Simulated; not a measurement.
# Mg6Tl6B2, PBE: a self-consistent calculation at fixed positions

Program: an electronic-structure code (development build), plane waves with its own PAW datasets. The cell is a known structure type with other elements put in, then strained and with its atoms displaced. It was generated, and needn't be a real material.

## Input

Lengths are in Å, energies in eV and positions fractional. Keys for the starting density, mixing and convergence are left out.

```yaml
crystal:
  lattice:
    - [5.260624, -0.033568, 0.025028]
    - [-0.061115, 9.427088, -0.114257]
    - [-0.82767, -0.071365, 6.430276]
  atoms:
    - { symbol: Mg, position: [0.700807, 0.251988, 0.447977] }
    - { symbol: Mg, position: [0.319269, 0.753034, 0.544734] }
    - { symbol: Mg, position: [0.251373, 0.086302, 0.175021] }
    - { symbol: Mg, position: [0.746548, 0.57937, 0.826708] }
    - { symbol: Mg, position: [0.753136, 0.92501, 0.819628] }
    - { symbol: Mg, position: [0.252074, 0.412456, 0.182615] }
    - { symbol: Tl, position: [0.725723, 0.55938, 0.322547] }
    - { symbol: Tl, position: [0.270262, 0.048512, 0.663795] }
    - { symbol: Tl, position: [0.275129, 0.437493, 0.667145] }
    - { symbol: Tl, position: [0.725377, 0.947497, 0.319083] }
    - { symbol: Tl, position: [0.799773, 0.248326, 0.979388] }
    - { symbol: Tl, position: [0.197071, 0.750627, 0.014469] }
    - { symbol: B, position: [0.408641, 0.247307, 0.253494] }
    - { symbol: B, position: [0.617514, 0.749795, 0.75564] }
kpoints:
  mp_grid: { grid: [4, 2, 3], shift: [0.0, 0.5, 0.0] }
magnetization:
  spin_polarized: false
scf:
  occupations: { method: fermi_dirac }
  lower_state_search: "off"
hamiltonian:
  pseudopotentials: { kind: paw }
  xc: pbe
basis:
  ecutwfc: 420
```

## Result

- Free energy: -80507.8759 eV per cell, -5750.5626 eV per atom (its zero depends on the PAW datasets)
- Energy extrapolated to zero smearing: -80507.7683 eV per cell
- Valence electrons: 144
- k-points at the start of the run: 12
- Spin: not polarised

Electrons near each atom are the smooth valence density's integral over a sphere (radii in Å: Mg 1.40, Tl 1.40, B 1.15). The spheres may overlap, only waves up to 11 Å⁻¹ are summed, and the values aren't ionic charges.

| Atom | Electrons |
|---|---|
| Mg 1 | 9.23 |
| Mg 2 | 9.13 |
| Mg 3 | 9.40 |
| Mg 4 | 9.33 |
| Mg 5 | 9.33 |
| Mg 6 | 9.32 |
| Tl 7 | 11.29 |
| Tl 8 | 11.30 |
| Tl 9 | 11.28 |
| Tl 10 | 11.29 |
| Tl 11 | 11.29 |
| Tl 12 | 11.27 |
| B 13 | 3.06 |
| B 14 | 2.96 |

Long-wave Fourier components of the smooth valence density, as its integral over the cell times exp(-iG·r), in electrons:

| h k l | d, Å | Re | Im |
|---|---|---|---|
| 0 1 0 | 9.425 | 0.99 | -0.95 |
| 0 0 1 | 6.433 | -0.06 | -0.97 |
| 0 1 -1 | 5.373 | 10.7 | -0.08 |
| 0 1 1 | 5.255 | -10.8 | 0.62 |
| 1 0 0 | 5.220 | -10.1 | 0.75 |
| 0 2 0 | 4.712 | 5.86 | 0.79 |
| 1 -1 0 | 4.597 | -0.82 | 0.21 |
| 1 1 0 | 4.536 | 1.79 | -0.85 |
| 1 0 -1 | 4.322 | 10.9 | 0.83 |
| 1 1 -1 | 3.933 | -2.94 | -0.05 |
| 1 -1 -1 | 3.924 | 2.77 | -0.62 |
| 0 2 -1 | 3.846 | -6.47 | -2.31 |
| 1 0 1 | 3.829 | 15.2 | 1.89 |
| 0 2 1 | 3.759 | -8.72 | -0.40 |

This state isn't known to be the ground state.
